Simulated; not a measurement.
# AlC2H5, r2SCAN: a self-consistent calculation at fixed positions

Program: an electronic-structure code (development build), plane waves with its own PAW datasets. The system is an isolated atom, molecule or cluster in a periodic box.

## Input

Lengths are in Å, energies in eV and positions fractional. Keys for the starting density, mixing and convergence are left out.

```yaml
crystal:
  lattice:
    - [13.063551, 0.0, 0.0]
    - [0.0, 14.45661, 0.0]
    - [0.0, 0.0, 13.841044]
  atoms:
    - { symbol: Al, position: [0.509621394, 0.49249129, 0.495352286] }
    - { symbol: C, position: [0.568912535, 0.398340874, 0.555613014] }
    - { symbol: C, position: [0.444027473, 0.599138787, 0.42612936] }
    - { symbol: H, position: [0.558630643, 0.39184969, 0.63085074] }
    - { symbol: H, position: [0.608880384, 0.353430792, 0.512872389] }
    - { symbol: H, position: [0.404470677, 0.574076569, 0.36914926] }
    - { symbol: H, position: [0.502884009, 0.646569208, 0.40775696] }
    - { symbol: H, position: [0.391119616, 0.630576663, 0.479257489] }
kpoints:
  mp_grid: { grid: [1, 1, 1], shift: [0.0, 0.0, 0.0] }
magnetization:
  spin_polarized: false
scf:
  occupations: { method: fixed }
  lower_state_search: "off"
hamiltonian:
  pseudopotentials: { kind: paw }
  xc: r2scan
basis:
  ecutwfc: 500
```

## Result

- Free energy: -1120.7827 eV per cell, -140.0978 eV per atom (its zero depends on the PAW datasets)
- Valence electrons: 16
- k-points at the start of the run: 1
- Spin: not polarised

Electrons near each atom are the smooth valence density's integral over a sphere (radii in Å: Al 1.40, C 1.06, H 0.66). The spheres may overlap, only waves up to 11 Å⁻¹ are summed, and the values aren't ionic charges.

| Atom | Electrons |
|---|---|
| Al 1 | 2.45 |
| C 2 | 4.31 |
| C 3 | 4.54 |
| H 4 | 0.90 |
| H 5 | 0.94 |
| H 6 | 0.97 |
| H 7 | 0.90 |
| H 8 | 0.84 |

Long-wave Fourier components of the smooth valence density, as its integral over the cell times exp(-iG·r), in electrons:

| h k l | d, Å | Re | Im |
|---|---|---|---|
| 0 1 0 | 14.457 | -12.5 | 0.17 |
| 0 0 1 | 13.841 | -14.1 | -0.94 |
| 1 0 0 | 13.064 | -14.1 | 0.38 |
| 0 1 1 | 9.998 | 14.2 | 0.74 |
| 0 1 -1 | 9.998 | 7.84 | -0.74 |
| 1 1 0 | 9.693 | 14.2 | -0.50 |
| 1 -1 0 | 9.693 | 7.96 | 0.01 |
| 1 0 1 | 9.500 | 10.4 | 0.43 |
| 1 0 -1 | 9.500 | 14.4 | -1.35 |
| 1 1 1 | 7.939 | -13.7 | -0.32 |
| 1 1 -1 | 7.939 | -11.2 | 1.16 |
| 1 -1 1 | 7.939 | -2.54 | -0.42 |
| 1 -1 -1 | 7.939 | -11.4 | 0.86 |
| 0 2 0 | 7.228 | 4.51 | -0.28 |

This state isn't known to be the ground state.
